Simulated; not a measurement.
# LuGe8Fe4, a composed functional: a self-consistent calculation at fixed positions

Program: an electronic-structure code (development build), plane waves with its own PAW datasets. The cell is a known structure type with other elements put in, at an estimated volume. It was generated, and needn't be a real material.

## Input

Lengths are in Å, energies in eV and positions fractional. Keys for the starting density, mixing and convergence are left out.

```yaml
crystal:
  lattice:
    - [0.0, 0.0, 5.29141217]
    - [4.57670788, -4.57670788, 2.64570559]
    - [4.57670788, 4.57670788, -2.64570559]
  atoms:
    - { symbol: Lu, position: [0.0, 0.0, 0.0] }
    - { symbol: Ge, position: [0.5, 0.7807, 0.7807] }
    - { symbol: Ge, position: [0.2807, 0.2193, 0.7807] }
    - { symbol: Ge, position: [0.5, 0.2193, 0.2193] }
    - { symbol: Ge, position: [0.7193, 0.7807, 0.2193] }
    - { symbol: Ge, position: [0.0, 0.34049, 0.34049] }
    - { symbol: Ge, position: [0.34049, 0.65951, 0.34049] }
    - { symbol: Ge, position: [0.0, 0.65951, 0.65951] }
    - { symbol: Ge, position: [0.65951, 0.34049, 0.65951] }
    - { symbol: Fe, position: [0.5, 0.0, 0.5] }
    - { symbol: Fe, position: [0.5, 0.5, 0.0] }
    - { symbol: Fe, position: [0.0, 0.0, 0.5] }
    - { symbol: Fe, position: [0.0, 0.5, 0.0] }
kpoints:
  mp_grid: { grid: [4, 3, 3], shift: [0.5, 0.0, 0.0] }
magnetization:
  spin_polarized: false
scf:
  occupations: { method: methfessel_paxton, width: 0.0537 }
  lower_state_search: "off"
hamiltonian:
  pseudopotentials: { kind: paw }
  xc: { exchange: r2scan, correlation: pbesol }
basis:
  ecutwfc: 500
```

## Result

- Free energy: -67173.8443 eV per cell, -5167.2188 eV per atom (its zero depends on the PAW datasets)
- Energy extrapolated to zero smearing: -67173.8450 eV per cell
- Valence electrons: 201
- k-points at the start of the run: 12
- Spin: not polarised

Electrons near each atom are the smooth valence density's integral over a sphere (radii in Å: Lu 1.40, Ge 1.40, Fe 1.40). The spheres may overlap, only waves up to 11 Å⁻¹ are summed, and the values aren't ionic charges.

| Atom | Electrons |
|---|---|
| Lu 1 | 22.74 |
| Ge 2 | 12.86 |
| Ge 3 | 12.86 |
| Ge 4 | 12.86 |
| Ge 5 | 12.86 |
| Ge 6 | 12.76 |
| Ge 7 | 12.76 |
| Ge 8 | 12.76 |
| Ge 9 | 12.76 |
| Fe 10 | 15.59 |
| Fe 11 | 15.59 |
| Fe 12 | 15.59 |
| Fe 13 | 15.59 |

Long-wave Fourier components of the smooth valence density, as its integral over the cell times exp(-iG·r), in electrons:

| h k l | d, Å | Re | Im |
|---|---|---|---|
| 0 0 1 | 6.472 | 4.94 | 0.00 |
| 0 1 0 | 6.472 | 4.94 | 0.00 |
| 1 0 0 | 4.581 | 3.65 | 0.00 |
| 1 0 -1 | 4.581 | 3.66 | 0.00 |
| 1 1 0 | 4.581 | 3.66 | 0.00 |
| 1 1 -1 | 4.581 | 3.66 | 0.00 |
| 0 1 -1 | 4.577 | -19.1 | 0.00 |
| 0 1 1 | 4.577 | -19.1 | 0.00 |
| 1 0 1 | 3.238 | 13.3 | 0.00 |
| 1 0 -2 | 3.238 | 13.3 | 0.00 |
| 1 1 -2 | 3.238 | 13.3 | 0.00 |
| 1 -1 0 | 3.238 | 13.3 | 0.00 |
| 1 1 1 | 3.238 | 13.3 | 0.00 |
| 1 2 -1 | 3.238 | 13.3 | 0.00 |

This state isn't known to be the ground state.
